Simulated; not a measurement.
# Ba2P2Os2, a composed functional: a self-consistent calculation at fixed positions

Program: an electronic-structure code (development build), plane waves with its own PAW datasets. The cell is a known structure type with other elements put in, at an estimated volume. It was generated, and needn't be a real material.

## Input

Lengths are in Å, energies in eV and positions fractional. Keys for the starting density, mixing and convergence are left out.

```yaml
crystal:
  lattice:
    - [2.156037, 3.734366, 0.0]
    - [-2.156037, 3.734366, 0.0]
    - [0.0, 0.0, 8.466858]
  atoms:
    - { symbol: Ba, position: [0.0, 0.0, 0.0] }
    - { symbol: Ba, position: [0.0, 0.0, 0.5] }
    - { symbol: P, position: [0.3333, 0.3334, 0.25] }
    - { symbol: P, position: [0.6666, 0.6667, 0.75] }
    - { symbol: Os, position: [0.3333, 0.3334, 0.75] }
    - { symbol: Os, position: [0.6666, 0.6667, 0.25] }
kpoints:
  mp_grid: { grid: [5, 5, 2], shift: [0.0, 0.0, 0.0] }
magnetization:
  spin_polarized: false
scf:
  occupations: { method: fermi_dirac }
  lower_state_search: "off"
hamiltonian:
  pseudopotentials: { kind: paw }
  xc: { exchange: rpbe, correlation: lyp }
basis:
  ecutwfc: 420
```

## Result

- Free energy: -36196.8149 eV per cell, -6032.8025 eV per atom (its zero depends on the PAW datasets)
- Energy extrapolated to zero smearing: -36196.7371 eV per cell
- Valence electrons: 62
- k-points at the start of the run: 18
- Spin: not polarised

Electrons near each atom are the smooth valence density's integral over a sphere (radii in Å: Ba 1.40, P 1.39, Os 1.40). The spheres may overlap, only waves up to 11 Å⁻¹ are summed, and the values aren't ionic charges.

| Atom | Electrons |
|---|---|
| Ba 1 | 7.51 |
| Ba 2 | 7.51 |
| P 3 | 4.72 |
| P 4 | 4.72 |
| Os 5 | 14.82 |
| Os 6 | 14.82 |

Long-wave Fourier components of the smooth valence density, as its integral over the cell times exp(-iG·r), in electrons:

| h k l | d, Å | Re | Im |
|---|---|---|---|
| 0 0 2 | 4.233 | -18.6 | 0.00 |
| 1 1 0 | 3.734 | -3.96 | 0.00 |
| 0 1 0 | 3.734 | -3.97 | 0.00 |
| 1 0 0 | 3.734 | -3.97 | 0.00 |
| 1 1 1 | 3.417 | -13.9 | 0.00 |
| 1 1 -1 | 3.417 | 13.9 | 0.00 |
| 0 1 1 | 3.417 | 13.9 | 0.00 |
| 0 1 -1 | 3.417 | -13.9 | 0.00 |
| 1 0 1 | 3.417 | 13.9 | 0.00 |
| 1 0 -1 | 3.417 | -13.9 | 0.00 |
| 1 1 2 | 2.800 | 16.0 | 0.00 |
| 1 1 -2 | 2.800 | 16.0 | 0.00 |
| 0 1 2 | 2.800 | 16.0 | 0.00 |
| 0 1 -2 | 2.800 | 16.0 | 0.00 |

This state isn't known to be the ground state.
